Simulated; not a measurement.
# Nb4Ir4Sb4, a composed functional: a self-consistent calculation at fixed positions

Program: an electronic-structure code (development build), plane waves with its own PAW datasets. The cell is a known structure type with other elements put in, then strained and with its atoms displaced. It was generated, and needn't be a real material.

## Input

Lengths are in Å, energies in eV and positions fractional. Keys for the starting density, mixing and convergence are left out.

```yaml
crystal:
  lattice:
    - [6.759239, 0.034732, 0.019438]
    - [0.020662, 3.998464, 0.019788]
    - [0.022209, 0.038007, 7.724546]
  atoms:
    - { symbol: Nb, position: [0.028683, 0.246053, 0.675639] }
    - { symbol: Nb, position: [0.483499, 0.755004, 0.169036] }
    - { symbol: Nb, position: [0.52793, 0.235797, 0.809826] }
    - { symbol: Nb, position: [0.969239, 0.723594, 0.325582] }
    - { symbol: Ir, position: [0.143491, 0.261155, 0.050153] }
    - { symbol: Ir, position: [0.361372, 0.749211, 0.55268] }
    - { symbol: Ir, position: [0.642769, 0.238004, 0.433267] }
    - { symbol: Ir, position: [0.860901, 0.744061, 0.938354] }
    - { symbol: Sb, position: [0.283191, 0.251853, 0.384858] }
    - { symbol: Sb, position: [0.217862, 0.753084, 0.883076] }
    - { symbol: Sb, position: [0.762106, 0.251276, 0.12377] }
    - { symbol: Sb, position: [0.720458, 0.749519, 0.634158] }
kpoints:
  mp_grid: { grid: [3, 5, 3], shift: [0.0, 0.5, 0.0] }
magnetization:
  spin_polarized: false
scf:
  occupations: { method: fermi_dirac }
  lower_state_search: "off"
hamiltonian:
  pseudopotentials: { kind: paw }
  xc: { exchange: r2scan, correlation: pbe }
basis:
  ecutwfc: 500
```

## Result

- Free energy: -92034.5836 eV per cell, -7669.5486 eV per atom (its zero depends on the PAW datasets)
- Energy extrapolated to zero smearing: -92034.4501 eV per cell
- Valence electrons: 180
- k-points at the start of the run: 23
- Spin: not polarised

Electrons near each atom are the smooth valence density's integral over a sphere (radii in Å: Nb 1.40, Ir 1.40, Sb 1.40). The spheres may overlap, only waves up to 11 Å⁻¹ are summed, and the values aren't ionic charges.

| Atom | Electrons |
|---|---|
| Nb 1 | 11.24 |
| Nb 2 | 11.28 |
| Nb 3 | 11.30 |
| Nb 4 | 11.18 |
| Ir 5 | 16.37 |
| Ir 6 | 16.44 |
| Ir 7 | 16.41 |
| Ir 8 | 16.43 |
| Sb 9 | 13.77 |
| Sb 10 | 13.82 |
| Sb 11 | 13.71 |
| Sb 12 | 13.74 |

Long-wave Fourier components of the smooth valence density, as its integral over the cell times exp(-iG·r), in electrons:

| h k l | d, Å | Re | Im |
|---|---|---|---|
| 0 0 1 | 7.724 | 0.20 | 1.21 |
| 1 0 0 | 6.759 | -1.78 | 1.22 |
| 1 0 1 | 5.101 | 22.3 | 2.37 |
| 1 0 -1 | 5.072 | 20.3 | -1.44 |
| 0 1 0 | 3.998 | -0.68 | -0.04 |
| 0 0 2 | 3.862 | 17.1 | 1.54 |
| 0 1 1 | 3.565 | -16.7 | 3.22 |
| 0 1 -1 | 3.537 | 15.1 | -0.35 |
| 1 1 0 | 3.457 | -3.89 | 1.85 |
| 1 -1 0 | 3.426 | -2.61 | -0.55 |
| 2 0 0 | 3.379 | -16.6 | -2.60 |
| 1 0 2 | 3.361 | 12.5 | -3.05 |
| 1 0 -2 | 3.345 | -9.97 | -8.09 |
| 1 1 1 | 3.169 | -1.23 | -0.98 |

This state isn't known to be the ground state.
